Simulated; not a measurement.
# Pb2Ti2O6, r2SCAN: a self-consistent calculation at fixed positions

Program: an electronic-structure code (development build), plane waves with its own PAW datasets. The cell matches entry 9011190 of the Crystallography Open Database, at 0.982 times its volume per atom.

## Input

Lengths are in Å, energies in eV and positions fractional. Keys for the starting density, mixing and convergence are left out.

```yaml
crystal:
  lattice:
    - [3.87155588, 3.87155588, 0.0]
    - [0.0, 3.87155588, 4.14589463]
    - [3.87155588, 0.0, 4.14589463]
  atoms:
    - { symbol: Pb, position: [0.0, 0.0, 0.0] }
    - { symbol: Pb, position: [0.5, 0.5, 0.5] }
    - { symbol: Ti, position: [0.23, 0.27, 0.27] }
    - { symbol: Ti, position: [0.73, 0.77, 0.77] }
    - { symbol: O, position: [0.441, 0.059, 0.059] }
    - { symbol: O, position: [0.941, 0.559, 0.559] }
    - { symbol: O, position: [0.4395, 0.5605, 0.0605] }
    - { symbol: O, position: [0.9395, 0.0605, 0.5605] }
    - { symbol: O, position: [0.4395, 0.0605, 0.5605] }
    - { symbol: O, position: [0.9395, 0.5605, 0.0605] }
kpoints:
  mp_grid: { grid: [4, 4, 4], shift: [0.0, 0.0, 0.0] }
magnetization:
  spin_polarized: true
scf:
  occupations: { method: fermi_dirac }
hamiltonian:
  pseudopotentials: { kind: paw }
  xc: r2scan
basis:
  ecutwfc: 500
```

## Result

- Free energy: -32271.7431 eV per cell, -3227.1743 eV per atom (its zero depends on the PAW datasets)
- Energy extrapolated to zero smearing: -32271.7431 eV per cell
- Valence electrons: 88
- k-points at the start of the run: 13
- Spin: collinear, with every site's spin moment under 0.01 μB

Electrons near each atom are the smooth valence density's integral over a sphere (radii in Å: Pb 1.40, Ti 1.40, O 0.95). The spheres may overlap, only waves up to 11 Å⁻¹ are summed, and the values aren't ionic charges.

| Atom | Electrons |
|---|---|
| Pb 1 | 11.85 |
| Pb 2 | 11.85 |
| Ti 3 | 12.13 |
| Ti 4 | 12.13 |
| O 5 | 5.75 |
| O 6 | 5.75 |
| O 7 | 5.76 |
| O 8 | 5.76 |
| O 9 | 5.76 |
| O 10 | 5.76 |

Long-wave Fourier components of the smooth valence density, as its integral over the cell times exp(-iG·r), in electrons:

| h k l | d, Å | Re | Im |
|---|---|---|---|
| 0 1 1 | 4.146 | -5.18 | 11.6 |
| 1 0 1 | 3.872 | -8.65 | 0.00 |
| 1 1 0 | 3.872 | -8.65 | 0.00 |
| 1 0 -1 | 2.830 | 20.9 | -2.44 |
| 1 1 2 | 2.830 | 20.9 | 2.44 |
| 1 2 1 | 2.830 | 20.9 | 2.44 |
| 1 -1 0 | 2.830 | 20.9 | -2.44 |
| 0 1 -1 | 2.738 | 18.3 | 0.00 |
| 2 1 1 | 2.738 | 18.3 | 0.00 |
| 0 0 2 | 2.284 | 15.6 | -12.2 |
| 0 2 0 | 2.284 | 15.6 | -12.2 |
| 2 0 0 | 2.284 | 15.6 | 12.2 |
| 2 2 2 | 2.284 | 15.6 | -12.2 |
| 0 2 2 | 2.073 | 19.0 | -24.1 |

This state isn't known to be the ground state.
